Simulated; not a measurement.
# YCl6LiK2, a composed functional: a self-consistent calculation at fixed positions

Program: an electronic-structure code (development build), plane waves with its own PAW datasets. The cell is a known structure type with other elements put in, at an estimated volume, with no exact symmetry. It was generated, and needn't be a real material.

## Input

Lengths are in Å, energies in eV and positions fractional. Keys for the starting density, mixing and convergence are left out.

```yaml
crystal:
  lattice:
    - [0.00331984, 5.01041866, 4.96752749]
    - [5.05276232, -0.00670937, 4.97755571]
    - [5.06927393, 5.03695848, -0.02322097]
  atoms:
    - { symbol: "Y", position: [4.1e-05, 0.999101, 0.99975] }
    - { symbol: Cl, position: [0.742034, 0.245599, 0.260357] }
    - { symbol: Cl, position: [0.246777, 0.745374, 0.257081] }
    - { symbol: Cl, position: [0.250925, 0.749749, 0.750781] }
    - { symbol: Cl, position: [0.754001, 0.246382, 0.751742] }
    - { symbol: Cl, position: [0.254774, 0.248011, 0.749274] }
    - { symbol: Cl, position: [0.747212, 0.749088, 0.253445] }
    - { symbol: Li, position: [0.498128, 0.497226, 0.49887] }
    - { symbol: K, position: [0.25135, 0.246955, 0.248858] }
    - { symbol: K, position: [0.74323, 0.759278, 0.747316] }
kpoints:
  mp_grid: { grid: [3, 3, 3], shift: [0.0, 0.5, 0.5] }
magnetization:
  spin_polarized: false
scf:
  occupations: { method: cold, width: 0.2271 }
  lower_state_search: "off"
hamiltonian:
  pseudopotentials: { kind: paw }
  xc:
    exchange: { pbe: { weight: 1.0, kappa: 0.557, mu: 0.2721 } }
    correlation: pbe
basis:
  ecutwfc: 420
```

## Result

- Free energy: -13706.0478 eV per cell, -1370.6048 eV per atom (its zero depends on the PAW datasets)
- Energy extrapolated to zero smearing: -13706.0478 eV per cell
- Valence electrons: 74
- k-points at the start of the run: 14
- Spin: not polarised

Electrons near each atom are the smooth valence density's integral over a sphere (radii in Å: Y 1.40, Cl 1.28, Li 1.40, K 1.40). The spheres may overlap, only waves up to 11 Å⁻¹ are summed, and the values aren't ionic charges.

| Atom | Electrons |
|---|---|
| Y 1 | 9.07 |
| Cl 2 | 6.27 |
| Cl 3 | 6.27 |
| Cl 4 | 6.27 |
| Cl 5 | 6.28 |
| Cl 6 | 6.28 |
| Cl 7 | 6.28 |
| Li 8 | 2.76 |
| K 9 | 7.78 |
| K 10 | 7.78 |

Long-wave Fourier components of the smooth valence density, as its integral over the cell times exp(-iG·r), in electrons:

| h k l | d, Å | Re | Im |
|---|---|---|---|
| 0 0 1 | 5.826 | 5.34 | 0.00 |
| 0 1 0 | 5.801 | 6.84 | 0.00 |
| 1 1 1 | 5.790 | 6.14 | -0.04 |
| 1 0 0 | 5.785 | 5.39 | -0.04 |
| 0 1 1 | 5.059 | 7.55 | 0.44 |
| 1 0 1 | 5.027 | 7.53 | -0.32 |
| 1 1 0 | 4.984 | 7.44 | 0.79 |
| 1 1 2 | 3.573 | 11.0 | 0.85 |
| 1 -1 0 | 3.559 | 10.9 | 0.42 |
| 1 0 -1 | 3.555 | 10.9 | -0.25 |
| 0 1 -1 | 3.551 | 10.9 | -0.52 |
| 1 2 1 | 3.546 | 10.9 | 0.09 |
| 2 1 1 | 3.528 | 10.9 | 0.82 |
| 0 1 2 | 3.052 | 3.12 | -0.02 |

This state isn't known to be the ground state.
